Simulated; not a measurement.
# Co, PBE +U: a self-consistent calculation at fixed positions

Program: an electronic-structure code (development build), plane waves with its own PAW datasets. The cell is a slab in vacuum. It was generated, and needn't be a real material.

## Input

Lengths are in Å, energies in eV and positions fractional. Keys for the starting density, mixing and convergence are left out.

```yaml
crystal:
  lattice:
    - [3.336976, 0.0, 0.0]
    - [-0.098922, -2.527595, 0.0]
    - [0.0, 0.0, 13.724215]
  atoms:
    - { symbol: Co, position: [0.23864, 0.21015, 0.033397] }
kpoints:
  mp_grid: { grid: [5, 7, 1], shift: [0.5, 0.5, 0.0] }
magnetization:
  spin_polarized: false
scf:
  occupations: { method: fermi_dirac, width: 0.0293 }
  lower_state_search: "off"
hamiltonian:
  pseudopotentials: { kind: paw }
  xc: pbe
  hubbard:
    projectors: all-electron-ortho-atomic
    sites: [{ species: Co, l: d, u_eff: 5.77 }]
basis:
  ecutwfc: 420
```

## Result

- Free energy: -5119.5360 eV per cell, -5119.5360 eV per atom (its zero depends on the PAW datasets)
- Energy extrapolated to zero smearing: -5119.5345 eV per cell
- Valence electrons: 17
- k-points at the start of the run: 18
- Spin: not polarised

Electrons near each atom are the smooth valence density's integral over a sphere (radii in Å: Co 1.39). The spheres may overlap, only waves up to 11 Å⁻¹ are summed, and the values aren't ionic charges.

| Atom | Electrons |
|---|---|
| Co 1 | 15.99 |

Eigenvalues of the Hubbard occupation matrices (for one spin):

- Co 1 3d: 0.00 0.95 0.99 0.99 0.99

Long-wave Fourier components of the smooth valence density, as its integral over the cell times exp(-iG·r), in electrons:

| h k l | d, Å | Re | Im |
|---|---|---|---|
| 0 0 1 | 13.724 | 16.3 | -3.48 |
| 0 0 2 | 6.862 | 14.5 | -6.48 |
| 0 0 3 | 4.575 | 11.9 | -8.70 |
| 0 0 4 | 3.431 | 9.02 | -10.0 |
| 1 0 0 | 3.334 | 0.92 | -12.9 |
| 1 0 1 | 3.240 | -1.77 | -12.7 |
| 1 0 -1 | 3.240 | 3.56 | -12.3 |
| 1 0 2 | 2.999 | -4.23 | -11.7 |
| 1 0 -2 | 2.999 | 5.85 | -10.9 |
| 0 0 5 | 2.745 | 6.09 | -10.6 |
| 1 0 3 | 2.695 | -6.24 | -10.0 |
| 1 0 -3 | 2.695 | 7.61 | -9.01 |
| 0 1 0 | 2.528 | 2.87 | -11.2 |
| 0 1 1 | 2.486 | 0.47 | -11.4 |

A later search on this cell and these settings reached a state 357 meV per atom lower, so the state above isn't the ground state.
